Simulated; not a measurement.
# BC4SiH9, a composed functional: a self-consistent calculation at fixed positions

Program: an electronic-structure code (development build), plane waves with its own PAW datasets. The system is an isolated atom, molecule or cluster in a periodic box.

## Input

Lengths are in Å, energies in eV and positions fractional. Keys for the starting density, mixing and convergence are left out.

```yaml
crystal:
  lattice:
    - [15.26795, 0.0, 0.0]
    - [0.0, 14.027368, 0.0]
    - [0.0, 0.0, 14.603188]
  atoms:
    - { symbol: B, position: [0.355352108, 0.604096264, 0.516810996] }
    - { symbol: C, position: [0.394489066, 0.540669284, 0.47305496] }
    - { symbol: C, position: [0.365829082, 0.531111718, 0.36769493] }
    - { symbol: C, position: [0.464973995, 0.47537115, 0.505306118] }
    - { symbol: C, position: [0.531731077, 0.507650921, 0.545603183] }
    - { symbol: Si, position: [0.624667723, 0.43348776, 0.596897451] }
    - { symbol: H, position: [0.317927707, 0.653954733, 0.571242299] }
    - { symbol: H, position: [0.323974607, 0.48567666, 0.363580389] }
    - { symbol: H, position: [0.421601646, 0.507051148, 0.332400317] }
    - { symbol: H, position: [0.351267619, 0.597114051, 0.343824551] }
    - { symbol: H, position: [0.458054798, 0.398365514, 0.508803402] }
    - { symbol: H, position: [0.548808349, 0.589750424, 0.552321071] }
    - { symbol: H, position: [0.578942834, 0.346045267, 0.632772401] }
    - { symbol: H, position: [0.682072293, 0.415175108, 0.525781769] }
    - { symbol: H, position: [0.672437472, 0.486875862, 0.667599683] }
kpoints:
  mp_grid: { grid: [1, 1, 1], shift: [0.0, 0.0, 0.0] }
magnetization:
  spin_polarized: false
scf:
  occupations: { method: fermi_dirac }
  lower_state_search: "off"
hamiltonian:
  pseudopotentials: { kind: paw }
  xc: { exchange: rpw86, correlation: vwn5 }
basis:
  ecutwfc: 420
```

## Result

- Free energy: -2012.3699 eV per cell, -134.1580 eV per atom (its zero depends on the PAW datasets)
- Energy extrapolated to zero smearing: -2012.3699 eV per cell
- Valence electrons: 32
- k-points at the start of the run: 1
- Spin: not polarised

Electrons near each atom are the smooth valence density's integral over a sphere (radii in Å: B 1.15, C 1.06, Si 1.40, H 0.66). The spheres may overlap, only waves up to 11 Å⁻¹ are summed, and the values aren't ionic charges.

| Atom | Electrons |
|---|---|
| B 1 | 3.65 |
| C 2 | 4.69 |
| C 3 | 4.86 |
| C 4 | 4.79 |
| C 5 | 4.57 |
| Si 6 | 4.17 |
| H 7 | 0.77 |
| H 8 | 1.17 |
| H 9 | 0.94 |
| H 10 | 0.99 |
| H 11 | 0.89 |
| H 12 | 0.78 |
| H 13 | 0.74 |
| H 14 | 0.81 |
| H 15 | 0.76 |

Long-wave Fourier components of the smooth valence density, as its integral over the cell times exp(-iG·r), in electrons:

| h k l | d, Å | Re | Im |
|---|---|---|---|
| 1 0 0 | 15.268 | -23.8 | -5.73 |
| 0 0 1 | 14.603 | -26.7 | 0.34 |
| 0 1 0 | 14.027 | -28.4 | 1.41 |
| 1 0 1 | 10.553 | 13.7 | 4.32 |
| 1 0 -1 | 10.553 | 26.7 | 5.37 |
| 1 1 0 | 10.330 | 26.3 | 4.56 |
| 1 -1 0 | 10.330 | 16.3 | 5.64 |
| 0 1 1 | 10.116 | 25.7 | -1.02 |
| 0 1 -1 | 10.116 | 21.7 | -1.73 |
| 1 1 1 | 8.433 | -17.7 | -3.09 |
| 1 1 -1 | 8.433 | -26.8 | -4.17 |
| 1 -1 1 | 8.433 | -6.46 | -5.33 |
| 1 -1 -1 | 8.433 | -21.6 | -4.33 |
| 2 0 0 | 7.634 | 6.60 | 7.41 |

This state isn't known to be the ground state.
